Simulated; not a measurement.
# GaLuPd, PBE: a self-consistent calculation at fixed positions

Program: an electronic-structure code (development build), plane waves with its own PAW datasets. The cell is a known structure type with other elements put in, at an estimated volume. It was generated, and needn't be a real material.

## Input

Lengths are in Å, energies in eV and positions fractional. Keys for the starting density, mixing and convergence are left out.

```yaml
crystal:
  lattice:
    - [0.0, 3.085745, 3.085745]
    - [3.085745, 0.0, 3.085745]
    - [3.085745, 3.085745, 0.0]
  atoms:
    - { symbol: Ga, position: [0.0, 0.0, 0.0] }
    - { symbol: Lu, position: [0.5, 0.5, 0.5] }
    - { symbol: Pd, position: [0.25, 0.25, 0.25] }
kpoints:
  mp_grid: { grid: [5, 5, 5], shift: [0.0, 0.0, 0.0] }
magnetization:
  spin_polarized: false
scf:
  occupations: { method: fermi_dirac }
  lower_state_search: "off"
hamiltonian:
  pseudopotentials: { kind: paw }
  xc: pbe
basis:
  ecutwfc: 420
```

## Result

- Free energy: -25490.0988 eV per cell, -8496.6996 eV per atom (its zero depends on the PAW datasets)
- Energy extrapolated to zero smearing: -25490.0511 eV per cell
- Valence electrons: 56
- k-points at the start of the run: 10
- Spin: not polarised

Electrons near each atom are the smooth valence density's integral over a sphere (radii in Å: Ga 1.40, Lu 1.40, Pd 1.40). The spheres may overlap, only waves up to 11 Å⁻¹ are summed, and the values aren't ionic charges.

| Atom | Electrons |
|---|---|
| Ga 1 | 12.20 |
| Lu 2 | 23.11 |
| Pd 3 | 17.56 |

Long-wave Fourier components of the smooth valence density, as the integral over the cell of the density times exp(-iG·r), in electrons:

| h k l | d, Å | Re | Im |
|---|---|---|---|
| 0 0 1 | 3.563 | -8.89 | -13.1 |
| 0 1 0 | 3.563 | -8.89 | -13.1 |
| 1 0 0 | 3.563 | -8.89 | -13.1 |
| 1 1 1 | 3.563 | -8.89 | 13.1 |
| 0 1 1 | 3.086 | 14.7 | 0.00 |
| 1 0 1 | 3.086 | 14.7 | 0.00 |
| 1 1 0 | 3.086 | 14.7 | 0.00 |
| 0 1 -1 | 2.182 | 29.3 | 0.00 |
| 1 0 -1 | 2.182 | 29.3 | 0.00 |
| 1 1 2 | 2.182 | 29.3 | 0.00 |
| 1 2 1 | 2.182 | 29.3 | 0.00 |
| 1 -1 0 | 2.182 | 29.3 | 0.00 |
| 2 1 1 | 2.182 | 29.3 | 0.00 |
| 0 1 2 | 1.861 | -5.09 | 6.49 |

This state isn't known to be the ground state.
